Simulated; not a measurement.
# Au2F11CaO, r2SCAN: a self-consistent calculation at fixed positions

Program: an electronic-structure code (development build), plane waves with its own PAW datasets. The cell is a crystal's, with a point defect. It was generated, and needn't be a real material.

## Input

Lengths are in Å, energies in eV and positions fractional. Keys for the starting density, mixing and convergence are left out.

```yaml
crystal:
  lattice:
    - [4.823314, -0.130705, -0.095772]
    - [-0.130705, 4.893963, 0.000843]
    - [-0.160821, 0.001416, 8.065066]
  atoms:
    - { symbol: Au, position: [0.997689, 0.499494, 0.283431] }
    - { symbol: Au, position: [0.497443, 0.002692, 0.722762] }
    - { symbol: F, position: [0.263103, 0.765019, 0.276399] }
    - { symbol: F, position: [0.757154, 0.741733, 0.719029] }
    - { symbol: F, position: [0.74289, 0.242545, 0.278037] }
    - { symbol: F, position: [0.238351, 0.258925, 0.726283] }
    - { symbol: F, position: [0.99628, 0.501807, 0.056404] }
    - { symbol: F, position: [0.500349, 0.999884, 0.943643] }
    - { symbol: F, position: [0.997729, 0.50089, 0.504893] }
    - { symbol: F, position: [0.499363, 0.997969, 0.5016] }
    - { symbol: Ca, position: [0.99442, 0.995313, 0.002696] }
    - { symbol: F, position: [0.26086, 0.240245, 0.281994] }
    - { symbol: O, position: [0.23568, 0.732032, 0.718155] }
    - { symbol: F, position: [0.739544, 0.759498, 0.279914] }
    - { symbol: F, position: [0.758146, 0.266852, 0.727471] }
kpoints:
  mp_grid: { grid: [4, 4, 3], shift: [0.5, 0.5, 0.0] }
magnetization:
  spin_polarized: false
scf:
  occupations: { method: methfessel_paxton, width: 0.0248 }
  lower_state_search: "off"
hamiltonian:
  pseudopotentials: { kind: paw }
  xc: r2scan
basis:
  ecutwfc: 500
```

## Result

- Free energy: -37605.8369 eV per cell, -2507.0558 eV per atom (its zero depends on the PAW datasets)
- Energy extrapolated to zero smearing: -37605.8369 eV per cell
- Valence electrons: 131
- k-points at the start of the run: 24
- Spin: not polarised

Electrons near each atom are the smooth valence density's integral over a sphere (radii in Å: Au 1.40, F 0.96, Ca 1.40, O 0.95). The spheres may overlap, only waves up to 11 Å⁻¹ are summed, and the values aren't ionic charges.

| Atom | Electrons |
|---|---|
| Au 1 | 20.25 |
| Au 2 | 20.29 |
| F 3 | 6.85 |
| F 4 | 6.75 |
| F 5 | 6.92 |
| F 6 | 6.77 |
| F 7 | 6.83 |
| F 8 | 6.88 |
| F 9 | 6.77 |
| F 10 | 6.79 |
| Ca 11 | 8.22 |
| F 12 | 6.76 |
| O 13 | 5.60 |
| F 14 | 6.77 |
| F 15 | 6.87 |

Long-wave Fourier components of the smooth valence density, as its integral over the cell times exp(-iG·r), in electrons:

| h k l | d, Å | Re | Im |
|---|---|---|---|
| 0 0 1 | 8.060 | -8.19 | -0.69 |
| 0 1 0 | 4.889 | 7.06 | -0.88 |
| 1 0 0 | 4.815 | 7.22 | 1.49 |
| 1 0 -1 | 4.208 | 6.94 | 29.1 |
| 0 1 -1 | 4.182 | 6.04 | -28.3 |
| 0 1 1 | 4.178 | 8.69 | 28.2 |
| 1 0 1 | 4.063 | 5.69 | -28.2 |
| 0 0 2 | 4.030 | -42.4 | 1.25 |
| 1 -1 0 | 3.527 | -41.8 | -0.88 |
| 1 1 0 | 3.342 | -42.6 | -0.60 |
| 1 -1 -1 | 3.265 | 10.5 | -0.59 |
| 1 -1 1 | 3.198 | 10.6 | 0.67 |
| 1 0 -2 | 3.153 | 5.86 | -0.78 |
| 1 1 -1 | 3.119 | 11.8 | 2.05 |

This state isn't known to be the ground state.
